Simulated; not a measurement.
# Rh3Ag3Er2Bi4, PBE: a self-consistent calculation at fixed positions

Program: an electronic-structure code (development build), plane waves with its own PAW datasets. The cell is a stack of two films. It was generated, and needn't be a real material.

## Input

Lengths are in Å, energies in eV and positions fractional. Keys for the starting density, mixing and convergence are left out.

```yaml
crystal:
  lattice:
    - [4.419439, -0.040301, 0.074688]
    - [-0.048008, 5.009328, -0.143809]
    - [0.248311, -0.401363, 14.158078]
  atoms:
    - { symbol: Rh, position: [0.179587, 0.336965, 0.146468] }
    - { symbol: Rh, position: [0.164348, 0.854369, 0.14575] }
    - { symbol: Rh, position: [0.678849, 0.108167, 0.049705] }
    - { symbol: Ag, position: [0.698411, 0.595881, 0.05617] }
    - { symbol: Er, position: [0.663183, 0.428567, 0.292155] }
    - { symbol: Er, position: [0.152062, 0.923691, 0.72364] }
    - { symbol: Ag, position: [0.6784, 0.912124, 0.507038] }
    - { symbol: Ag, position: [0.171813, 0.424906, 0.510369] }
    - { symbol: Bi, position: [0.682635, 0.914663, 0.896064] }
    - { symbol: Bi, position: [0.178518, 0.392696, 0.890388] }
    - { symbol: Bi, position: [0.675149, 0.406202, 0.635125] }
    - { symbol: Bi, position: [0.184783, 0.91025, 0.381767] }
kpoints:
  mp_grid: { grid: [4, 4, 2], shift: [0.5, 0.0, 0.5] }
magnetization:
  spin_polarized: false
scf:
  occupations: { method: fermi_dirac }
  lower_state_search: "off"
hamiltonian:
  pseudopotentials: { kind: paw }
  xc: pbe
basis:
  ecutwfc: 420
```

## Result

- Free energy: -115737.3447 eV per cell, -9644.7787 eV per atom (its zero depends on the PAW datasets)
- Energy extrapolated to zero smearing: -115736.6442 eV per cell
- Valence electrons: 212
- k-points at the start of the run: 16
- Spin: not polarised

Electrons near each atom are the smooth valence density's integral over a sphere (radii in Å: Rh 1.40, Ag 1.40, Er 1.40, Bi 1.40). The spheres may overlap, only waves up to 11 Å⁻¹ are summed, and the values aren't ionic charges.

| Atom | Electrons |
|---|---|
| Rh 1 | 16.19 |
| Rh 2 | 16.05 |
| Rh 3 | 16.44 |
| Ag 4 | 18.27 |
| Er 5 | 19.85 |
| Er 6 | 19.91 |
| Ag 7 | 18.00 |
| Ag 8 | 18.00 |
| Bi 9 | 13.07 |
| Bi 10 | 12.76 |
| Bi 11 | 12.87 |
| Bi 12 | 12.85 |

Long-wave Fourier components of the smooth valence density, as its integral over the cell times exp(-iG·r), in electrons:

| h k l | d, Å | Re | Im |
|---|---|---|---|
| 0 0 1 | 14.135 | 9.61 | -16.4 |
| 0 0 2 | 7.067 | 21.9 | -25.1 |
| 0 1 0 | 5.003 | -0.80 | -0.60 |
| 0 1 -1 | 4.802 | 7.35 | -20.2 |
| 0 0 3 | 4.712 | -13.1 | -16.0 |
| 0 1 1 | 4.634 | -4.97 | 16.1 |
| 1 0 0 | 4.417 | 3.23 | 3.83 |
| 1 0 1 | 4.257 | 2.89 | 16.2 |
| 0 1 -2 | 4.197 | 3.76 | -5.46 |
| 1 0 -1 | 4.176 | -7.18 | 4.07 |
| 0 1 2 | 3.978 | -4.17 | 8.13 |
| 1 0 2 | 3.804 | -11.7 | 20.9 |
| 1 0 -2 | 3.690 | -11.1 | 29.2 |
| 0 0 4 | 3.534 | -1.34 | -11.3 |

This state isn't known to be the ground state.
